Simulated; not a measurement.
# K3GaF6, a composed functional: a self-consistent calculation at fixed positions

Program: an electronic-structure code (development build), plane waves with its own PAW datasets. The cell is strained, with displaced atoms. It was generated, and needn't be a real material.

## Input

Lengths are in Å, energies in eV and positions fractional. Keys for the starting density, mixing and convergence are left out.

```yaml
crystal:
  lattice:
    - [0.217089, 4.350929, 4.285932]
    - [4.435328, 0.228482, 4.27454]
    - [4.460399, 4.364607, 0.203412]
  atoms:
    - { symbol: K, position: [0.249232, 0.275131, 0.215032] }
    - { symbol: K, position: [0.716661, 0.771389, 0.751929] }
    - { symbol: K, position: [0.009707, 0.010521, 0.002595] }
    - { symbol: Ga, position: [0.537976, 0.471145, 0.502697] }
    - { symbol: F, position: [0.720197, 0.276605, 0.293789] }
    - { symbol: F, position: [0.298656, 0.71908, 0.303748] }
    - { symbol: F, position: [0.234121, 0.723775, 0.70966] }
    - { symbol: F, position: [0.699011, 0.269088, 0.721941] }
    - { symbol: F, position: [0.2546, 0.330422, 0.719629] }
    - { symbol: F, position: [0.695532, 0.706894, 0.296055] }
kpoints:
  mp_grid: { grid: [2, 2, 2], shift: [0, 0, 0] }
magnetization:
  spin_polarized: false
scf:
  occupations: { method: fermi_dirac }
hamiltonian:
  pseudopotentials: { kind: paw }
  xc:
    exchange: pbe
    correlation: pbe
    exx: { coeff: 0.108, omega: 0.226 }
basis:
  ecutwfc: 420
```

## Result

The hybrid ran on the mesh above. Its free energy and density were then corrected to a 4×4×4 mesh, by adding the change that a PBE run showed between the two meshes.

- Free energy: -13255.9696 eV per cell, -1325.5970 eV per atom (its zero depends on the PAW datasets)
- Valence electrons: 82
- k-points at the start of the run: 8
- Spin: not polarised

Electrons near each atom are the smooth valence density's integral over a sphere (radii in Å: K 1.40, Ga 1.40, F 0.96). The spheres may overlap, only waves up to 11 Å⁻¹ are summed, and the values aren't ionic charges.

| Atom | Electrons |
|---|---|
| K 1 | 7.79 |
| K 2 | 7.80 |
| K 3 | 7.95 |
| Ga 4 | 15.47 |
| F 5 | 6.81 |
| F 6 | 6.78 |
| F 7 | 6.74 |
| F 8 | 6.90 |
| F 9 | 6.80 |
| F 10 | 6.87 |

Long-wave Fourier components of the smooth valence density, as its integral over the cell times exp(-iG·r), in electrons:

| h k l | d, Å | Re | Im |
|---|---|---|---|
| 1 1 1 | 5.160 | -18.5 | -0.66 |
| 0 0 1 | 4.838 | -12.1 | 0.71 |
| 1 0 0 | 4.827 | -11.8 | 1.29 |
| 0 1 0 | 4.804 | -12.9 | -1.73 |
| 0 1 1 | 4.331 | 17.4 | -0.80 |
| 1 0 1 | 4.235 | 18.1 | -1.98 |
| 1 1 0 | 4.172 | 18.3 | 1.03 |
| 1 1 2 | 3.114 | 17.9 | -0.64 |
| 1 2 1 | 3.071 | 17.3 | -1.12 |
| 2 1 1 | 3.048 | 15.8 | -0.37 |
| 1 -1 0 | 2.948 | 12.6 | 0.53 |
| 1 0 -1 | 2.942 | 14.1 | -4.87 |
| 0 1 -1 | 2.901 | 15.1 | -1.38 |
| 1 2 2 | 2.684 | -5.31 | 0.34 |

This state isn't known to be the ground state.
